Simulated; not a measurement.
# Co6Ti2, a composed functional: a self-consistent calculation at fixed positions

Program: an electronic-structure code (development build), plane waves with its own PAW datasets. The cell is a slab in vacuum. It was generated, and needn't be a real material.

## Input

Lengths are in Å, energies in eV and positions fractional. Keys for the starting density, mixing and convergence are left out.

```yaml
crystal:
  lattice:
    - [3.518811, 0.0, 0.0]
    - [0.150141, -4.721937, 0.0]
    - [0.0, 0.0, 20.6972262]
  atoms:
    - { symbol: Co, position: [0.500612, 0.117283, 0.41068305] }
    - { symbol: Co, position: [0.54149, 0.573696, 0.53285862] }
    - { symbol: Co, position: [0.008992, 0.829563, 0.4692395] }
    - { symbol: Co, position: [0.053117, 0.329631, 0.58400993] }
    - { symbol: Co, position: [0.526105, 0.618856, 0.4157699] }
    - { symbol: Co, position: [0.522752, 0.075382, 0.53203252] }
    - { symbol: Ti, position: [0.023215, 0.323248, 0.47036392] }
    - { symbol: Ti, position: [0.051475, 0.828532, 0.58931695] }
kpoints:
  mp_grid: { grid: [5, 4, 1], shift: [0.5, 0.5, 0.0] }
magnetization:
  spin_polarized: false
scf:
  occupations: { method: fermi_dirac }
  lower_state_search: "off"
hamiltonian:
  pseudopotentials: { kind: paw }
  xc: { exchange: r2scan, correlation: pbe }
efield:
  axis: 3
  dipole_correction: true
basis:
  ecutwfc: 500
```

## Result

- Free energy: -35786.8898 eV per cell, -4473.3612 eV per atom (its zero depends on the PAW datasets)
- Energy extrapolated to zero smearing: -35786.6889 eV per cell
- Valence electrons: 126
- k-points at the start of the run: 10
- Spin: not polarised

Electrons near each atom are the smooth valence density's integral over a sphere (radii in Å: Co 1.39, Ti 1.40). The spheres may overlap, only waves up to 11 Å⁻¹ are summed, and the values aren't ionic charges.

| Atom | Electrons |
|---|---|
| Co 1 | 16.83 |
| Co 2 | 17.40 |
| Co 3 | 17.33 |
| Co 4 | 17.06 |
| Co 5 | 16.88 |
| Co 6 | 17.42 |
| Ti 7 | 11.69 |
| Ti 8 | 11.21 |

Long-wave Fourier components of the smooth valence density, as its integral over the cell times exp(-iG·r), in electrons:

| h k l | d, Å | Re | Im |
|---|---|---|---|
| 0 0 1 | 20.697 | -115 | -1.31 |
| 0 0 2 | 10.349 | 84.7 | 1.90 |
| 0 0 3 | 6.899 | -45.3 | -1.24 |
| 0 0 4 | 5.174 | 7.85 | -0.81 |
| 0 1 0 | 4.722 | 0.19 | -0.35 |
| 0 1 1 | 4.604 | 2.65 | -2.53 |
| 0 1 -1 | 4.604 | -3.23 | 1.99 |
| 0 1 2 | 4.296 | -4.97 | 5.80 |
| 0 1 -2 | 4.296 | 6.17 | -2.02 |
| 0 0 5 | 4.139 | 18.7 | 3.84 |
| 0 1 3 | 3.897 | 6.37 | -8.48 |
| 0 1 -3 | 3.897 | -8.73 | 0.64 |
| 1 0 0 | 3.517 | -11.3 | -1.27 |
| 0 1 4 | 3.488 | -6.50 | 9.76 |

This state isn't known to be the ground state.
